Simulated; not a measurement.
# Pb2S2Ni3, LDA with spin-orbit coupling: a self-consistent calculation at fixed positions

Program: an electronic-structure code (development build), plane waves with its own PAW datasets. The cell is a known structure type with other elements put in, then strained and with its atoms displaced. It was generated, and needn't be a real material.

## Input

Lengths are in Å, energies in eV and positions fractional. Keys for the starting density, mixing and convergence are left out.

```yaml
crystal:
  lattice:
    - [5.518052, 0.106318, -0.029629]
    - [2.794818, 4.925789, -0.023241]
    - [2.708193, 1.645894, 4.63785]
  atoms:
    - { symbol: Pb, position: [0.511001, 0.473751, 0.514472] }
    - { symbol: S, position: [0.205827, 0.20391, 0.21726] }
    - { symbol: S, position: [0.759386, 0.769914, 0.774001] }
    - { symbol: Pb, position: [0.006949, 0.995043, 0.991706] }
    - { symbol: Ni, position: [0.028134, 0.485541, 0.474767], spin: 2, spin_axis: [0.48213, 0.29301, 0.82565] }
    - { symbol: Ni, position: [0.536635, 0.962911, 0.489652], spin: 2, spin_axis: [0.48213, 0.29301, 0.82565] }
    - { symbol: Ni, position: [0.462094, 0.517993, 0.994542], spin: 2, spin_axis: [0.48213, 0.29301, 0.82565] }
kpoints:
  mp_grid: { grid: [4, 4, 4], shift: [0.5, 0.0, 0.5] }
magnetization:
  noncollinear: true
  spin_orbit: true
scf:
  occupations: { method: methfessel_paxton, width: 0.0112 }
hamiltonian:
  pseudopotentials: { kind: paw_fr }
  xc: lda
basis:
  ecutwfc: 420
```

## Result

- Free energy: -42340.2691 eV per cell, -6048.6099 eV per atom (its zero depends on the PAW datasets)
- Energy extrapolated to zero smearing: -42340.2692 eV per cell
- Valence electrons: 94
- k-points at the start of the run: 64
- Spin: spinor wavefunctions
- Total spin moment of the cell: about (0.0, 0.1, 0.1) μB

Electrons near each atom are the smooth valence density's integral over a sphere (radii in Å: Pb 1.40, S 1.32, Ni 1.38). The spheres may overlap, only waves up to 11 Å⁻¹ are summed, and the values aren't ionic charges. The spin moments are the program's own, under a smooth weight round each atom that overlaps its neighbours', so an atom can show some of a neighbour's spin and they needn't add up to the total.

| Atom | Electrons | Spin moment (x, y, z), μB |
|---|---|---|
| Pb 1 | 12.04 | 0.00, 0.00, 0.00 |
| S 2 | 5.35 | 0.00, 0.01, 0.01 |
| S 3 | 5.55 | 0.00, 0.01, 0.01 |
| Pb 4 | 12.06 | 0.00, 0.00, 0.00 |
| Ni 5 | 17.79 | 0.00, 0.05, 0.04 |
| Ni 6 | 17.96 | 0.00, 0.05, 0.04 |
| Ni 7 | 17.81 | 0.00, 0.02, 0.02 |

Long-wave Fourier components of the smooth valence density, as its integral over the cell times exp(-iG·r), in electrons:

| h k l | d, Å | Re | Im |
|---|---|---|---|
| 0 0 1 | 4.655 | -14.1 | -1.46 |
| 0 1 0 | 4.611 | -14.2 | 2.79 |
| 1 1 1 | 4.557 | 42.8 | 4.12 |
| 1 0 0 | 4.511 | -13.7 | -2.48 |
| 1 1 0 | 4.025 | -3.12 | 2.64 |
| 0 1 1 | 3.980 | -2.90 | 1.23 |
| 1 0 1 | 3.903 | -2.94 | -8.65 |
| 0 1 -1 | 2.849 | 5.56 | 0.72 |
| 1 2 1 | 2.831 | 3.47 | 3.86 |
| 1 0 -1 | 2.829 | 5.77 | -2.31 |
| 1 1 2 | 2.807 | 4.16 | -1.31 |
| 1 -1 0 | 2.767 | 5.81 | 11.9 |
| 2 1 1 | 2.758 | 4.79 | -3.66 |
| 1 1 -1 | 2.443 | 36.6 | -3.94 |

This state isn't known to be the ground state.
